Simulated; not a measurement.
# CoSe4SnCu2, PBE: a self-consistent calculation at fixed positions

Program: an electronic-structure code (development build), plane waves with its own PAW datasets. The cell is a crystal's, with a point defect. It was generated, and needn't be a real material.

## Input

Lengths are in Å, energies in eV and positions fractional. Keys for the starting density, mixing and convergence are left out.

```yaml
crystal:
  lattice:
    - [-0.035914, 5.823398, -0.003249]
    - [5.829434, -0.035914, 0.047743]
    - [2.849104, 2.896985, -5.723177]
  atoms:
    - { symbol: Co, position: [0.983223, 0.004551, 0.016304] }
    - { symbol: Se, position: [0.372231, 0.364244, 0.7269] }
    - { symbol: Se, position: [0.64432, 0.109173, 0.253715] }
    - { symbol: Sn, position: [0.887378, 0.89767, 0.744036] }
    - { symbol: Se, position: [0.101988, 0.63856, 0.264312] }
    - { symbol: Se, position: [0.466606, 0.507694, 0.017407] }
    - { symbol: Cu, position: [0.763486, 0.280543, 0.493064] }
    - { symbol: Cu, position: [0.256691, 0.737681, 0.513597] }
kpoints:
  mp_grid: { grid: [4, 4, 3], shift: [0.5, 0.5, 0.5] }
magnetization:
  spin_polarized: false
scf:
  occupations: { method: fermi_dirac }
  lower_state_search: "off"
hamiltonian:
  pseudopotentials: { kind: paw }
  xc: pbe
basis:
  ecutwfc: 420
```

## Result

- Free energy: -46276.1707 eV per cell, -5784.5213 eV per atom (its zero depends on the PAW datasets)
- Energy extrapolated to zero smearing: -46276.0654 eV per cell
- Valence electrons: 133
- k-points at the start of the run: 24
- Spin: not polarised

Electrons near each atom are the smooth valence density's integral over a sphere (radii in Å: Co 1.39, Se 1.40, Sn 1.40, Cu 1.40). The spheres may overlap, only waves up to 11 Å⁻¹ are summed, and the values aren't ionic charges.

| Atom | Electrons |
|---|---|
| Co 1 | 16.55 |
| Se 2 | 14.97 |
| Se 3 | 14.97 |
| Sn 4 | 12.27 |
| Se 5 | 15.02 |
| Se 6 | 14.85 |
| Cu 7 | 18.57 |
| Cu 8 | 18.48 |

Long-wave Fourier components of the smooth valence density, as its integral over the cell times exp(-iG·r), in electrons:

| h k l | d, Å | Re | Im |
|---|---|---|---|
| 0 0 1 | 5.745 | -9.51 | -4.92 |
| 0 1 0 | 5.233 | -1.35 | -1.35 |
| 1 0 1 | 5.196 | 8.44 | -3.20 |
| 1 0 0 | 5.192 | 3.95 | -1.26 |
| 0 1 1 | 5.164 | 10.7 | -1.30 |
| 1 -1 0 | 4.145 | -7.95 | 5.30 |
| 1 1 1 | 4.094 | -2.06 | 2.89 |
| 1 -1 1 | 3.381 | 54.0 | 44.5 |
| 1 1 0 | 3.352 | 55.0 | 42.6 |
| 1 -1 -1 | 3.342 | 53.4 | -34.7 |
| 1 1 2 | 3.317 | 55.2 | -49.5 |
| 0 1 -1 | 3.225 | 4.20 | 2.47 |
| 1 0 2 | 3.201 | -3.50 | 2.24 |
| 1 0 -1 | 3.198 | -4.97 | 3.94 |

This state isn't known to be the ground state.
